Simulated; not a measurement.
# Si2Rh2, r2SCANh: a self-consistent calculation at fixed positions

Program: an electronic-structure code (development build), plane waves with its own PAW datasets. The cell is a crystal's, with a point defect. It was generated, and needn't be a real material.

## Input

Lengths are in Å, energies in eV and positions fractional. Keys for the starting density, mixing and convergence are left out.

```yaml
crystal:
  lattice:
    - [0.003135, 4.074895, 0.028365]
    - [4.011949, 0.003135, -0.005138]
    - [2.01389, 2.003973, -4.992935]
  atoms:
    - { symbol: Si, position: [0.379042, 0.360563, 0.246588] }
    - { symbol: Si, position: [0.657826, 0.599782, 0.741082] }
    - { symbol: Rh, position: [0.776816, 0.272831, 0.477962], spin: 1.0 }
    - { symbol: Rh, position: [0.27465, 0.79089, 0.479577], spin: 1.0 }
kpoints:
  mp_grid: { grid: [3, 3, 2], shift: [0, 0, 0] }
magnetization:
  spin_polarized: true
scf:
  occupations: { method: fermi_dirac }
hamiltonian:
  pseudopotentials: { kind: paw }
  xc: r2scanh
basis:
  ecutwfc: 500
```

## Result

The hybrid ran on the mesh above. Its free energy and density were then corrected to a 5×5×4 mesh, by adding the change that an r2SCAN run showed between the two meshes.

- Free energy: -14108.8141 eV per cell, -3527.2035 eV per atom (its zero depends on the PAW datasets)
- Valence electrons: 42
- k-points at the start of the run: 10
- Spin: collinear
- Total spin moment of the cell: about 0.1 μB

Electrons near each atom are the smooth valence density's integral over a sphere (radii in Å: Si 1.40, Rh 1.40). The spheres may overlap, only waves up to 11 Å⁻¹ are summed, and the values aren't ionic charges. The spin moments are the program's own, from other spheres that don't overlap.

| Atom | Electrons | Spin moment, μB |
|---|---|---|
| Si 1 | 3.91 | 0.00 |
| Si 2 | 3.57 | 0.00 |
| Rh 3 | 16.55 | 0.05 |
| Rh 4 | 16.56 | 0.05 |

Long-wave Fourier components of the smooth valence density, as the integral over the cell of the density times exp(-iG·r), in electrons:

| h k l | d, Å | Re | Im |
|---|---|---|---|
| 0 0 1 | 5.004 | -28.4 | -3.81 |
| 1 0 0 | 3.792 | -1.97 | 0.21 |
| 1 0 1 | 3.756 | -2.57 | 0.21 |
| 0 1 1 | 3.727 | -3.70 | -0.23 |
| 0 1 0 | 3.721 | -0.95 | -0.59 |
| 1 1 1 | 2.861 | -18.2 | 4.81 |
| 1 -1 0 | 2.857 | -18.7 | -1.29 |
| 1 0 -1 | 2.599 | 0.81 | -0.11 |
| 0 1 2 | 2.568 | 2.15 | 0.30 |
| 1 0 2 | 2.564 | 0.86 | -0.02 |
| 0 1 -1 | 2.562 | -0.02 | 0.39 |
| 0 0 2 | 2.502 | 16.3 | 4.66 |
| 1 -1 -1 | 2.493 | 17.6 | -1.60 |
| 1 1 0 | 2.492 | 16.6 | -6.34 |

This state isn't known to be the ground state. The atoms' spin moments are those before the correction to the finer mesh.
